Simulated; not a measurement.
# F6GeAgNa6O2Br2, PBE: a self-consistent calculation at fixed positions

Program: an electronic-structure code (development build), plane waves with its own PAW datasets. The cell is a stack of two films. It was generated, and needn't be a real material.

## Input

Lengths are in Å, energies in eV and positions fractional. Keys for the starting density, mixing and convergence are left out.

```yaml
crystal:
  lattice:
    - [4.597589, 0.013783, -0.021615]
    - [-0.304097, 4.526095, -0.010537]
    - [-0.067346, -0.037669, 14.109535]
  atoms:
    - { symbol: F, position: [0.365635, 0.34759, 0.19438] }
    - { symbol: F, position: [0.418136, 0.729923, 0.091795] }
    - { symbol: F, position: [0.043796, 0.670575, 0.19634] }
    - { symbol: F, position: [0.948955, 0.584546, 0.038206] }
    - { symbol: F, position: [0.264471, 0.249903, 0.039518] }
    - { symbol: F, position: [0.893266, 0.196754, 0.140451] }
    - { symbol: Ge, position: [0.148566, 0.460247, 0.116553] }
    - { symbol: Ag, position: [0.574542, 0.88175, 0.270352] }
    - { symbol: Na, position: [0.309104, 0.495845, 0.423545] }
    - { symbol: Na, position: [0.321877, 0.499499, 0.749129] }
    - { symbol: Na, position: [0.31662, 0.995732, 0.588679] }
    - { symbol: Na, position: [0.309695, 0.998478, 0.913784] }
    - { symbol: Na, position: [0.813348, 0.496619, 0.58669] }
    - { symbol: Na, position: [0.811699, 0.497435, 0.91269] }
    - { symbol: O, position: [0.311062, 0.498934, 0.586209] }
    - { symbol: O, position: [0.311117, 0.495619, 0.91049] }
    - { symbol: Br, position: [0.807697, 0.997077, 0.423863] }
    - { symbol: Br, position: [0.815817, 0.99699, 0.74787] }
kpoints:
  mp_grid: { grid: [4, 4, 2], shift: [0.0, 0.5, 0.5] }
magnetization:
  spin_polarized: false
scf:
  occupations: { method: fermi_dirac }
  lower_state_search: "off"
hamiltonian:
  pseudopotentials: { kind: paw }
  xc: pbe
basis:
  ecutwfc: 420
```

## Result

- Free energy: -32356.3722 eV per cell, -1797.5762 eV per atom (its zero depends on the PAW datasets)
- Energy extrapolated to zero smearing: -32356.2773 eV per cell
- Valence electrons: 155
- k-points at the start of the run: 16
- Spin: not polarised

Electrons near each atom are the smooth valence density's integral over a sphere (radii in Å: F 0.96, Ge 1.40, Ag 1.40, Na 1.40, O 0.95, Br 1.40). The spheres may overlap, only waves up to 11 Å⁻¹ are summed, and the values aren't ionic charges.

| Atom | Electrons |
|---|---|
| F 1 | 6.93 |
| F 2 | 6.81 |
| F 3 | 6.95 |
| F 4 | 7.01 |
| F 5 | 6.94 |
| F 6 | 6.85 |
| Ge 7 | 20.26 |
| Ag 8 | 17.81 |
| Na 9 | 8.26 |
| Na 10 | 8.38 |
| Na 11 | 8.41 |
| Na 12 | 8.45 |
| Na 13 | 8.38 |
| Na 14 | 8.69 |
| O 15 | 5.59 |
| O 16 | 5.47 |
| Br 17 | 6.15 |
| Br 18 | 6.10 |

Long-wave Fourier components of the smooth valence density, as its integral over the cell times exp(-iG·r), in electrons:

| h k l | d, Å | Re | Im |
|---|---|---|---|
| 0 0 1 | 14.109 | 22.3 | -20.3 |
| 0 0 2 | 7.054 | 1.82 | -24.8 |
| 0 0 3 | 4.703 | -10.4 | 10.7 |
| 1 0 0 | 4.588 | -7.06 | -27.3 |
| 0 1 0 | 4.527 | -27.1 | 5.14 |
| 1 0 -1 | 4.376 | 10.4 | -13.8 |
| 1 0 1 | 4.351 | 14.1 | -9.46 |
| 0 1 -1 | 4.317 | -20.4 | 0.11 |
| 0 1 1 | 4.304 | -6.66 | -9.84 |
| 1 0 -2 | 3.864 | 25.1 | 2.39 |
| 1 0 2 | 3.829 | -0.36 | -24.8 |
| 0 1 -2 | 3.819 | -8.97 | -24.7 |
| 0 1 2 | 3.801 | -21.5 | 6.09 |
| 0 0 4 | 3.527 | -13.7 | 0.76 |

This state isn't known to be the ground state.
